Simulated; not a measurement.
# Cu2Ni2S4, r2SCAN +U: a self-consistent calculation at fixed positions

Program: an electronic-structure code (development build), plane waves with its own PAW datasets. The cell is a known structure type with other elements put in, at an estimated volume. It was generated, and needn't be a real material.

## Input

Lengths are in Å, energies in eV and positions fractional. Keys for the starting density, mixing and convergence are left out.

```yaml
crystal:
  lattice:
    - [3.22021013, 5.13806265, 0.0]
    - [3.22021013, -5.13806265, 0.0]
    - [1.9318717, 0.0, -4.50740335]
  atoms:
    - { symbol: Cu, position: [0.99668, 0.00332, 0.75], spin: 1.0 }
    - { symbol: Cu, position: [0.00332, 0.99668, 0.25], spin: -1.0 }
    - { symbol: Ni, position: [0.3572, 0.6428, 0.75], spin: 2.0 }
    - { symbol: Ni, position: [0.6428, 0.3572, 0.25], spin: -2.0 }
    - { symbol: S, position: [0.3058, 0.0862, 0.8932] }
    - { symbol: S, position: [0.9138, 0.6942, 0.6068] }
    - { symbol: S, position: [0.6942, 0.9138, 0.1068] }
    - { symbol: S, position: [0.0862, 0.3058, 0.3932] }
kpoints:
  mp_grid: { grid: [4, 4, 4], shift: [0.0, 0.0, 0.5] }
magnetization:
  spin_polarized: true
scf:
  occupations: { method: methfessel_paxton, width: 0.0196 }
hamiltonian:
  pseudopotentials: { kind: paw }
  xc: r2scan
  hubbard:
    projectors: all-electron-ortho-atomic
    sites:
      - { species: Cu, l: d, u: 3.2, j: 0.78 }
      - { species: Ni, l: d, u: 6.63, j: 0.56 }
basis:
  ecutwfc: 500
```

## Result

- Free energy: -28567.2461 eV per cell, -3570.9058 eV per atom (its zero depends on the PAW datasets)
- Energy extrapolated to zero smearing: -28567.2461 eV per cell
- Valence electrons: 98
- k-points at the start of the run: 32 (the crystal's symmetry wasn't imposed)
- Spin: collinear
- Total spin moment of the cell: about 0.5 μB

Electrons near each atom are the smooth valence density's integral over a sphere (radii in Å: Cu 1.40, Ni 1.38, S 1.32). The spheres may overlap, only waves up to 11 Å⁻¹ are summed, and the values aren't ionic charges. The spin moments are the program's own, from other spheres that don't overlap.

| Atom | Electrons | Spin moment, μB |
|---|---|---|
| Cu 1 | 20.09 | -0.06 |
| Cu 2 | 20.10 | -0.07 |
| Ni 3 | 16.41 | 1.97 |
| Ni 4 | 16.78 | -1.05 |
| S 5 | 5.61 | -0.04 |
| S 6 | 5.62 | -0.05 |
| S 7 | 5.63 | -0.03 |
| S 8 | 5.62 | -0.05 |

Long-wave Fourier components of the smooth valence density, as its integral over the cell times exp(-iG·r), in electrons:

| h k l | d, Å | Re | Im |
|---|---|---|---|
| 1 -1 0 | 5.138 | 30.5 | -0.27 |
| 0 1 0 | 5.129 | 18.9 | -0.21 |
| 1 0 0 | 5.129 | 18.9 | 0.20 |
| 0 0 1 | 4.507 | 0.01 | -0.29 |
| 0 1 1 | 4.163 | -17.7 | 0.21 |
| 1 0 1 | 4.163 | 17.6 | 0.19 |
| 1 -1 1 | 3.388 | -21.1 | 0.06 |
| 1 -1 -1 | 3.388 | 21.1 | -0.06 |
| 1 1 1 | 3.096 | 0.00 | -0.31 |
| 1 -2 0 | 2.965 | 51.3 | 0.16 |
| 2 -1 0 | 2.965 | 51.2 | 0.12 |
| 1 1 0 | 2.960 | 47.8 | 0.00 |
| 0 1 -1 | 2.927 | 26.1 | -0.17 |
| 1 0 -1 | 2.927 | -26.1 | -0.15 |

This state isn't known to be the ground state.
